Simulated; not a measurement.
# Ir4Ho2, r2SCAN +U: a self-consistent calculation at fixed positions

Program: an electronic-structure code (development build), plane waves with its own PAW datasets. The cell is a known structure type with other elements put in, at an estimated volume. It was generated, and needn't be a real material.

## Input

Lengths are in Å, energies in eV and positions fractional. Keys for the starting density, mixing and convergence are left out.

```yaml
crystal:
  lattice:
    - [0.0, 3.690289, 3.690289]
    - [3.690289, 0.0, 3.690289]
    - [3.690289, 3.690289, 0.0]
  atoms:
    - { symbol: Ir, position: [0.625, 0.625, 0.625] }
    - { symbol: Ir, position: [0.125, 0.625, 0.625] }
    - { symbol: Ir, position: [0.625, 0.625, 0.125] }
    - { symbol: Ir, position: [0.625, 0.125, 0.625] }
    - { symbol: Ho, position: [0.0, 0.0, 0.0] }
    - { symbol: Ho, position: [0.25, 0.25, 0.25] }
kpoints:
  mp_grid: { grid: [4, 4, 4], shift: [0.0, 0.0, 0.0] }
magnetization:
  spin_polarized: false
scf:
  occupations: { method: gaussian, width: 0.0112 }
hamiltonian:
  pseudopotentials: { kind: paw }
  xc: r2scan
  hubbard: { projectors: atomic, sites: [{ species: Ho, l: f, u_eff: 5.17 }] }
basis:
  ecutwfc: 500
```

## Result

- Free energy: -70452.4146 eV per cell, -11742.0691 eV per atom (its zero depends on the PAW datasets)
- Energy extrapolated to zero smearing: -70452.4146 eV per cell
- Valence electrons: 110
- k-points at the start of the run: 36 (the crystal's symmetry wasn't imposed)
- Spin: not polarised

Electrons near each atom are the smooth valence density's integral over a sphere (radii in Å: Ir 1.40, Ho 1.40). The spheres may overlap, only waves up to 11 Å⁻¹ are summed, and the values aren't ionic charges.

| Atom | Electrons |
|---|---|
| Ir 1 | 16.36 |
| Ir 2 | 16.36 |
| Ir 3 | 16.36 |
| Ir 4 | 16.36 |
| Ho 5 | 18.99 |
| Ho 6 | 18.99 |

Eigenvalues of the Hubbard occupation matrices (for one spin):

- Ho 5 4f: 0.02 0.10 1.00 1.00 1.00 1.00 1.00
- Ho 6 4f: 0.02 0.10 1.00 1.00 1.00 1.00 1.00

Long-wave Fourier components of the smooth valence density, as its integral over the cell times exp(-iG·r), in electrons:

| h k l | d, Å | Re | Im |
|---|---|---|---|
| 0 0 1 | 4.261 | -1.90 | 1.91 |
| 0 1 0 | 4.261 | -1.91 | 1.90 |
| 1 0 0 | 4.261 | -1.90 | 1.91 |
| 1 1 1 | 4.261 | -1.91 | -1.90 |
| 1 1 2 | 2.609 | 24.0 | 0.00 |
| 1 -1 0 | 2.609 | 24.0 | 0.00 |
| 0 1 -1 | 2.609 | 24.0 | 0.00 |
| 1 0 -1 | 2.609 | 24.0 | 0.00 |
| 1 2 1 | 2.609 | 24.0 | 0.00 |
| 2 1 1 | 2.609 | 24.0 | 0.00 |
| 0 2 1 | 2.225 | 20.2 | 20.2 |
| 1 2 0 | 2.225 | 20.2 | 20.2 |
| 1 2 2 | 2.225 | 20.2 | -20.2 |
| 1 -1 1 | 2.225 | 20.1 | -20.1 |

This state isn't known to be the ground state.
